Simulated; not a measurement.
# F6NaYCs2, PBEsol: a self-consistent calculation at fixed positions

Program: an electronic-structure code (development build), plane waves with its own PAW datasets. The cell is a known structure type with other elements put in, at an estimated volume. It was generated, and needn't be a real material.

## Input

Lengths are in Å, energies in eV and positions fractional. Keys for the starting density, mixing and convergence are left out.

```yaml
crystal:
  lattice:
    - [0.0, 4.534225, 4.534225]
    - [4.534225, 0.0, 4.534225]
    - [4.534225, 4.534225, 0.0]
  atoms:
    - { symbol: F, position: [0.756, 0.244, 0.244], spin: 0.1 }
    - { symbol: F, position: [0.244, 0.756, 0.244], spin: 0.1 }
    - { symbol: F, position: [0.244, 0.756, 0.756], spin: 0.1 }
    - { symbol: F, position: [0.756, 0.244, 0.756], spin: 0.1 }
    - { symbol: F, position: [0.244, 0.244, 0.756], spin: 0.1 }
    - { symbol: F, position: [0.756, 0.756, 0.244], spin: 0.1 }
    - { symbol: Na, position: [0.5, 0.5, 0.5], spin: 0.1 }
    - { symbol: "Y", position: [0.0, 0.0, 0.0], spin: 0.1 }
    - { symbol: Cs, position: [0.25, 0.25, 0.25], spin: 0.1 }
    - { symbol: Cs, position: [0.75, 0.75, 0.75], spin: 0.1 }
kpoints:
  mp_grid: { grid: [4, 4, 4], shift: [0.0, 0.0, 0.0] }
magnetization:
  spin_polarized: true
scf:
  occupations: { method: fermi_dirac, width: 0.0474 }
hamiltonian:
  pseudopotentials: { kind: paw }
  xc: pbesol
basis:
  ecutwfc: 420
total_charge: -1.0
```

## Result

- Free energy: -21251.8890 eV per cell, -2125.1889 eV per atom (its zero depends on the PAW datasets)
- Energy extrapolated to zero smearing: -21251.8654 eV per cell
- Valence electrons: 81
- k-points at the start of the run: 8
- Spin: collinear
- Total spin moment of the cell: about 0.4 μB

Electrons near each atom are the smooth valence density's integral over a sphere (radii in Å: F 0.96, Na 1.40, Y 1.40, Cs 1.40). The spheres may overlap, only waves up to 11 Å⁻¹ are summed, and the values aren't ionic charges. The spin moments are the program's own, from other spheres that don't overlap.

| Atom | Electrons | Spin moment, μB |
|---|---|---|
| F 1 | 6.70 | 0.01 |
| F 2 | 6.70 | 0.01 |
| F 3 | 6.70 | 0.01 |
| F 4 | 6.70 | 0.01 |
| F 5 | 6.70 | 0.01 |
| F 6 | 6.70 | 0.01 |
| Na 7 | 8.43 | 0.00 |
| Y 8 | 9.15 | 0.10 |
| Cs 9 | 6.73 | 0.01 |
| Cs 10 | 6.73 | 0.01 |

Long-wave Fourier components of the smooth valence density, as its integral over the cell times exp(-iG·r), in electrons:

| h k l | d, Å | Re | Im |
|---|---|---|---|
| 0 0 1 | 5.236 | 1.74 | 0.00 |
| 0 1 0 | 5.236 | 1.74 | 0.00 |
| 1 0 0 | 5.236 | 1.74 | 0.00 |
| 1 1 1 | 5.236 | 1.74 | 0.00 |
| 0 1 1 | 4.534 | 17.3 | 0.00 |
| 1 0 1 | 4.534 | 17.3 | 0.00 |
| 1 1 0 | 4.534 | 17.3 | 0.00 |
| 0 1 -1 | 3.206 | 7.91 | 0.00 |
| 1 0 -1 | 3.206 | 7.91 | 0.00 |
| 1 1 2 | 3.206 | 7.91 | 0.00 |
| 1 -1 0 | 3.206 | 7.91 | 0.00 |
| 1 2 1 | 3.206 | 7.91 | 0.00 |
| 2 1 1 | 3.206 | 7.91 | 0.00 |
| 0 1 2 | 2.734 | -2.03 | 0.00 |

This state isn't known to be the ground state.
